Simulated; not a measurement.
# C8W2Sb2, a composed functional +U: a self-consistent calculation at fixed positions

Program: an electronic-structure code (development build), plane waves with its own PAW datasets. The cell is a known structure type with other elements put in, at an estimated volume. It was generated, and needn't be a real material.

## Input

Lengths are in Å, energies in eV and positions fractional. Keys for the starting density, mixing and convergence are left out.

```yaml
crystal:
  lattice:
    - [5.066281, 0.0, 0.0]
    - [0.0, 6.17017, 0.0]
    - [0.0, 0.0, 5.371898]
  atoms:
    - { symbol: C, position: [0.254, 0.3757, 0.3939] }
    - { symbol: C, position: [0.746, 0.3757, 0.1061] }
    - { symbol: C, position: [0.746, 0.6243, 0.6061] }
    - { symbol: C, position: [0.254, 0.6243, 0.8939] }
    - { symbol: W, position: [0.0, 0.1773, 0.25] }
    - { symbol: W, position: [0.0, 0.8227, 0.75] }
    - { symbol: C, position: [0.2176, 0.108, 0.9321] }
    - { symbol: C, position: [0.7824, 0.108, 0.5679] }
    - { symbol: C, position: [0.7824, 0.892, 0.0679] }
    - { symbol: C, position: [0.2176, 0.892, 0.4321] }
    - { symbol: Sb, position: [0.5, 0.6712, 0.25] }
    - { symbol: Sb, position: [0.5, 0.3288, 0.75] }
kpoints:
  mp_grid: { grid: [4, 3, 4], shift: [0.0, 0.0, 0.0] }
magnetization:
  spin_polarized: false
scf:
  occupations: { method: fermi_dirac }
  lower_state_search: "off"
hamiltonian:
  pseudopotentials: { kind: paw }
  xc: { exchange: r2scan, correlation: pbe }
  hubbard:
    projectors: all-electron-ortho-atomic
    sites: [{ species: W, l: d, u: 4.7, j: 0.81 }]
basis:
  ecutwfc: 500
```

## Result

- Free energy: -35767.6605 eV per cell, -2980.6384 eV per atom (its zero depends on the PAW datasets)
- Energy extrapolated to zero smearing: -35767.5444 eV per cell
- Valence electrons: 90
- k-points at the start of the run: 20
- Spin: not polarised

Electrons near each atom are the smooth valence density's integral over a sphere (radii in Å: C 1.06, W 1.40, Sb 1.40). The spheres may overlap, only waves up to 11 Å⁻¹ are summed, and the values aren't ionic charges.

| Atom | Electrons |
|---|---|
| C 1 | 3.70 |
| C 2 | 3.70 |
| C 3 | 3.70 |
| C 4 | 3.70 |
| W 5 | 13.01 |
| W 6 | 13.01 |
| C 7 | 3.60 |
| C 8 | 3.60 |
| C 9 | 3.60 |
| C 10 | 3.60 |
| Sb 11 | 13.21 |
| Sb 12 | 13.21 |

Eigenvalues of the Hubbard occupation matrices (for one spin):

- W 5 5d: 0.35 0.36 0.43 0.50 0.51
- W 6 5d: 0.35 0.36 0.43 0.50 0.51

Long-wave Fourier components of the smooth valence density, as its integral over the cell times exp(-iG·r), in electrons:

| h k l | d, Å | Re | Im |
|---|---|---|---|
| 0 1 0 | 6.170 | -0.91 | 0.00 |
| 1 0 0 | 5.066 | 0.09 | 0.00 |
| 0 1 1 | 4.051 | -0.32 | 0.00 |
| 0 1 -1 | 4.051 | 0.32 | 0.00 |
| 1 1 0 | 3.916 | 20.1 | 0.00 |
| 1 -1 0 | 3.916 | 20.1 | 0.00 |
| 1 1 1 | 3.164 | -29.3 | 0.00 |
| 1 1 -1 | 3.164 | 29.3 | 0.00 |
| 1 -1 1 | 3.164 | 29.3 | 0.00 |
| 1 -1 -1 | 3.164 | -29.3 | 0.00 |
| 0 2 0 | 3.085 | -17.0 | 0.00 |
| 0 0 2 | 2.686 | -21.6 | 0.00 |
| 0 2 1 | 2.675 | -15.2 | 0.00 |
| 0 2 -1 | 2.675 | 15.2 | 0.00 |

This state isn't known to be the ground state.
